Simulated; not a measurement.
# Ru2O4, PBE: a self-consistent calculation at fixed positions

Program: an electronic-structure code (development build), plane waves with its own PAW datasets. The cell is disordered. It was generated, and needn't be a real material.

## Input

Lengths are in Å, energies in eV and positions fractional. Keys for the starting density, mixing and convergence are left out.

```yaml
crystal:
  lattice:
    - [3.503316, -0.681635, -0.698009]
    - [-0.053126, 4.911251, 0.129465]
    - [0.457527, -0.256905, 3.998268]
  atoms:
    - { symbol: Ru, position: [0.392847, 0.676524, 0.241047] }
    - { symbol: Ru, position: [0.229193, 0.14459, 0.589717] }
    - { symbol: O, position: [0.681391, 0.915908, 0.805739] }
    - { symbol: O, position: [0.787038, 0.383432, 0.397842] }
    - { symbol: O, position: [0.906509, 0.327749, 0.98808] }
    - { symbol: O, position: [0.664383, 0.553228, 0.760639] }
kpoints:
  mp_grid: { grid: [5, 4, 5], shift: [0.5, 0.0, 0.5] }
magnetization:
  spin_polarized: false
scf:
  occupations: { method: fermi_dirac }
  lower_state_search: "off"
hamiltonian:
  pseudopotentials: { kind: paw }
  xc: pbe
basis:
  ecutwfc: 420
```

## Result

- Free energy: -14010.3186 eV per cell, -2335.0531 eV per atom (its zero depends on the PAW datasets)
- Energy extrapolated to zero smearing: -14010.1865 eV per cell
- Valence electrons: 56
- k-points at the start of the run: 51
- Spin: not polarised

Electrons near each atom are the smooth valence density's integral over a sphere (radii in Å: Ru 1.40, O 0.95). The spheres may overlap, only waves up to 11 Å⁻¹ are summed, and the values aren't ionic charges.

| Atom | Electrons |
|---|---|
| Ru 1 | 14.62 |
| Ru 2 | 14.68 |
| O 3 | 5.43 |
| O 4 | 5.46 |
| O 5 | 5.41 |
| O 6 | 5.44 |

Long-wave Fourier components of the smooth valence density, as the integral over the cell of the density times exp(-iG·r), in electrons:

| h k l | d, Å | Re | Im |
|---|---|---|---|
| 0 1 0 | 4.804 | -4.53 | -2.41 |
| 0 0 1 | 4.017 | -6.23 | 1.50 |
| 1 0 0 | 3.550 | -6.44 | -2.14 |
| 1 -1 0 | 3.186 | 2.83 | 5.90 |
| 0 1 -1 | 3.167 | -12.0 | -2.52 |
| 0 1 1 | 3.003 | 4.08 | 14.8 |
| 1 0 -1 | 2.770 | 6.12 | 4.18 |
| 1 1 0 | 2.610 | 1.50 | -18.2 |
| 1 0 1 | 2.562 | -4.71 | 10.4 |
| 1 -1 -1 | 2.540 | -13.9 | -1.62 |
| 1 -1 1 | 2.455 | 0.98 | 18.2 |
| 0 2 0 | 2.402 | -3.38 | -5.95 |
| 1 1 -1 | 2.281 | 3.07 | 15.6 |
| 1 -2 0 | 2.212 | 14.9 | 0.97 |

This state isn't known to be the ground state.
